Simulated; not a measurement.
# O8Bi4Li4, PBE: a self-consistent calculation at fixed positions

Program: an electronic-structure code (development build), plane waves with its own PAW datasets. The cell is strained, with displaced atoms. It was generated, and needn't be a real material.

## Input

Lengths are in Å, energies in eV and positions fractional. Keys for the starting density, mixing and convergence are left out.

```yaml
crystal:
  lattice:
    - [-0.034537, -0.059459, 5.084509]
    - [-0.022617, -5.279818, 0.061979]
    - [8.931758, 2.708819, -2.63561]
  atoms:
    - { symbol: O, position: [0.088789, 0.344191, 0.174744] }
    - { symbol: O, position: [0.915577, 0.670164, 0.825212] }
    - { symbol: O, position: [0.560463, 0.831761, 0.168571] }
    - { symbol: O, position: [0.434859, 0.164899, 0.837482] }
    - { symbol: O, position: [0.169997, 0.978558, 0.398008] }
    - { symbol: O, position: [0.783875, 0.065732, 0.605328] }
    - { symbol: O, position: [0.730462, 0.473609, 0.440935] }
    - { symbol: O, position: [0.218213, 0.52975, 0.587239] }
    - { symbol: Bi, position: [0.096843, 0.847287, 0.169125] }
    - { symbol: Bi, position: [0.930378, 0.180336, 0.82779] }
    - { symbol: Bi, position: [0.546139, 0.327602, 0.17924] }
    - { symbol: Bi, position: [0.448736, 0.633247, 0.812985] }
    - { symbol: Li, position: [0.472407, 0.253898, 0.485481] }
    - { symbol: Li, position: [0.031723, 0.756421, 0.483929] }
    - { symbol: Li, position: [0.452219, 0.787662, 0.483502] }
    - { symbol: Li, position: [0.973539, 0.234159, 0.500463] }
kpoints:
  mp_grid: { grid: [4, 4, 2], shift: [0.0, 0.0, 0.5] }
magnetization:
  spin_polarized: false
scf:
  occupations: { method: gaussian, width: 0.0121 }
  lower_state_search: "off"
hamiltonian:
  pseudopotentials: { kind: paw }
  xc: pbe
basis:
  ecutwfc: 420
```

## Result

- Free energy: -54944.9200 eV per cell, -3434.0575 eV per atom (its zero depends on the PAW datasets)
- Energy extrapolated to zero smearing: -54944.9200 eV per cell
- Valence electrons: 120
- k-points at the start of the run: 16
- Spin: not polarised

Electrons near each atom are the smooth valence density's integral over a sphere (radii in Å: O 0.95, Bi 1.40, Li 1.40). The spheres may overlap, only waves up to 11 Å⁻¹ are summed, and the values aren't ionic charges.

| Atom | Electrons |
|---|---|
| O 1 | 5.50 |
| O 2 | 5.49 |
| O 3 | 5.49 |
| O 4 | 5.48 |
| O 5 | 5.74 |
| O 6 | 5.69 |
| O 7 | 5.57 |
| O 8 | 5.65 |
| Bi 9 | 12.69 |
| Bi 10 | 12.74 |
| Bi 11 | 12.56 |
| Bi 12 | 12.67 |
| Li 13 | 3.37 |
| Li 14 | 3.70 |
| Li 15 | 3.24 |
| Li 16 | 4.23 |

Long-wave Fourier components of the smooth valence density, as the integral over the cell of the density times exp(-iG·r), in electrons:

| h k l | d, Å | Re | Im |
|---|---|---|---|
| 0 0 1 | 8.902 | 4.52 | 0.59 |
| 0 1 -1 | 5.072 | -0.42 | 4.21 |
| 0 1 0 | 5.049 | -1.42 | -3.73 |
| 1 0 -1 | 4.905 | 2.78 | -2.04 |
| 1 0 0 | 4.870 | 1.60 | -2.73 |
| 0 0 2 | 4.451 | -18.8 | -0.54 |
| 0 1 -2 | 3.961 | -1.15 | 0.42 |
| 0 1 1 | 3.928 | 2.18 | -3.82 |
| 1 0 -2 | 3.887 | 6.94 | 0.71 |
| 1 0 1 | 3.835 | -9.44 | 0.32 |
| 1 1 -1 | 3.705 | -1.21 | 0.48 |
| 1 -1 0 | 3.619 | 1.84 | -0.98 |
| 1 1 -2 | 3.440 | -26.8 | -1.06 |
| 1 1 0 | 3.401 | 20.4 | -0.14 |

This state isn't known to be the ground state.
